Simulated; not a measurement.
# I6Cs2Te, r2SCAN: a self-consistent calculation at fixed positions

Program: an electronic-structure code (development build), plane waves with its own PAW datasets. The cell is strained, with displaced atoms. It was generated, and needn't be a real material.

## Input

Lengths are in Å, energies in eV and positions fractional. Keys for the starting density, mixing and convergence are left out.

```yaml
crystal:
  lattice:
    - [0.032969, 5.947662, 5.912074]
    - [5.91351, 0.004989, 5.940054]
    - [5.915971, 5.978103, 0.002528]
  atoms:
    - { symbol: I, position: [0.706311, 0.248871, 0.286199] }
    - { symbol: I, position: [0.261703, 0.762601, 0.24616] }
    - { symbol: I, position: [0.242512, 0.782095, 0.695561] }
    - { symbol: I, position: [0.762909, 0.235236, 0.771829] }
    - { symbol: I, position: [0.26183, 0.257134, 0.719883] }
    - { symbol: I, position: [0.751209, 0.761674, 0.231116] }
    - { symbol: Cs, position: [0.268805, 0.242184, 0.247341] }
    - { symbol: Cs, position: [0.719695, 0.735626, 0.762702] }
    - { symbol: Te, position: [0.991352, 0.030374, 0.991202] }
kpoints:
  mp_grid: { grid: [3, 3, 3], shift: [0.5, 0.0, 0.0] }
magnetization:
  spin_polarized: false
scf:
  occupations: { method: fermi_dirac }
  lower_state_search: "off"
hamiltonian:
  pseudopotentials: { kind: paw }
  xc: r2scan
basis:
  ecutwfc: 500
```

## Result

- Free energy: -63542.7416 eV per cell, -7060.3046 eV per atom (its zero depends on the PAW datasets)
- Energy extrapolated to zero smearing: -63542.7407 eV per cell
- Valence electrons: 136
- k-points at the start of the run: 14
- Spin: not polarised

Electrons near each atom are the smooth valence density's integral over a sphere (radii in Å: I 1.40, Cs 1.40, Te 1.40). The spheres may overlap, only waves up to 11 Å⁻¹ are summed, and the values aren't ionic charges.

| Atom | Electrons |
|---|---|
| I 1 | 15.05 |
| I 2 | 15.08 |
| I 3 | 15.05 |
| I 4 | 15.13 |
| I 5 | 15.07 |
| I 6 | 15.06 |
| Cs 7 | 6.67 |
| Cs 8 | 6.67 |
| Te 9 | 13.81 |

Long-wave Fourier components of the smooth valence density, as the integral over the cell of the density times exp(-iG·r), in electrons:

| h k l | d, Å | Re | Im |
|---|---|---|---|
| 1 1 1 | 6.860 | 14.1 | -1.23 |
| 0 0 1 | 6.856 | 7.50 | -0.14 |
| 0 1 0 | 6.853 | 19.7 | -2.78 |
| 1 0 0 | 6.809 | 7.52 | 0.02 |
| 1 0 1 | 5.960 | 28.9 | 14.9 |
| 1 1 0 | 5.925 | 29.1 | -0.50 |
| 0 1 1 | 5.898 | 29.8 | 0.15 |
| 0 1 -1 | 4.211 | -5.88 | -1.64 |
| 1 1 2 | 4.205 | -2.52 | 5.73 |
| 2 1 1 | 4.193 | -5.24 | 12.6 |
| 1 2 1 | 4.191 | -5.13 | -5.25 |
| 1 -1 0 | 4.180 | -3.72 | -1.45 |
| 1 0 -1 | 4.169 | -2.04 | 2.59 |
| 1 0 2 | 3.597 | -3.50 | -0.47 |

This state isn't known to be the ground state.
